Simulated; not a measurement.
# Ag5Ba, r2SCAN: a self-consistent calculation at fixed positions

Program: an electronic-structure code (development build), plane waves with its own PAW datasets. The cell matches entry 1509909 of the Crystallography Open Database, at 1.032 times its volume per atom.

## Input

Lengths are in Å, energies in eV and positions fractional. Keys for the starting density, mixing and convergence are left out.

```yaml
crystal:
  lattice:
    - [5.78085013, 0.0, 0.0]
    - [-2.89042506, 5.0063678, 0.0]
    - [0.0, 0.0, 4.69441413]
  atoms:
    - { symbol: Ag, position: [0.5, 0.0, 0.5] }
    - { symbol: Ag, position: [0.5, 0.5, 0.5] }
    - { symbol: Ag, position: [0.0, 0.5, 0.5] }
    - { symbol: Ba, position: [0.0, 0.0, 0.0] }
    - { symbol: Ag, position: [0.3333, 0.6667, 0.0] }
    - { symbol: Ag, position: [0.6666, 0.3333, 0.0] }
kpoints:
  mp_grid: { grid: [4, 4, 4], shift: [0.0, 0.0, 0.0] }
magnetization:
  spin_polarized: false
scf:
  occupations: { method: fermi_dirac, width: 0.0227 }
  lower_state_search: "off"
hamiltonian:
  pseudopotentials: { kind: paw }
  xc: r2scan
basis:
  ecutwfc: 500
```

## Result

- Free energy: -43985.1535 eV per cell, -7330.8589 eV per atom (its zero depends on the PAW datasets)
- Energy extrapolated to zero smearing: -43985.1496 eV per cell
- Valence electrons: 105
- k-points at the start of the run: 21
- Spin: not polarised

Electrons near each atom are the smooth valence density's integral over a sphere (radii in Å: Ag 1.40, Ba 1.40). The spheres may overlap, only waves up to 11 Å⁻¹ are summed, and the values aren't ionic charges.

| Atom | Electrons |
|---|---|
| Ag 1 | 18.09 |
| Ag 2 | 18.09 |
| Ag 3 | 18.09 |
| Ba 4 | 7.36 |
| Ag 5 | 18.10 |
| Ag 6 | 18.10 |

Long-wave Fourier components of the smooth valence density, as its integral over the cell times exp(-iG·r), in electrons:

| h k l | d, Å | Re | Im |
|---|---|---|---|
| 0 1 0 | 5.006 | -26.2 | 0.00 |
| 1 0 0 | 5.006 | -26.2 | -0.01 |
| 1 -1 0 | 5.006 | -26.2 | -0.01 |
| 0 0 1 | 4.694 | -9.73 | 0.00 |
| 0 1 1 | 3.424 | 4.26 | 0.00 |
| 0 1 -1 | 3.424 | 4.26 | 0.00 |
| 1 0 1 | 3.424 | 4.25 | 0.00 |
| 1 0 -1 | 3.424 | 4.25 | 0.00 |
| 1 -1 1 | 3.424 | 4.25 | 0.00 |
| 1 -1 -1 | 3.424 | 4.25 | 0.00 |
| 1 1 0 | 2.890 | 15.4 | 0.01 |
| 1 -2 0 | 2.890 | 15.4 | 0.01 |
| 2 -1 0 | 2.890 | 15.4 | 0.02 |
| 0 2 0 | 2.503 | 23.9 | 0.00 |

This state isn't known to be the ground state.
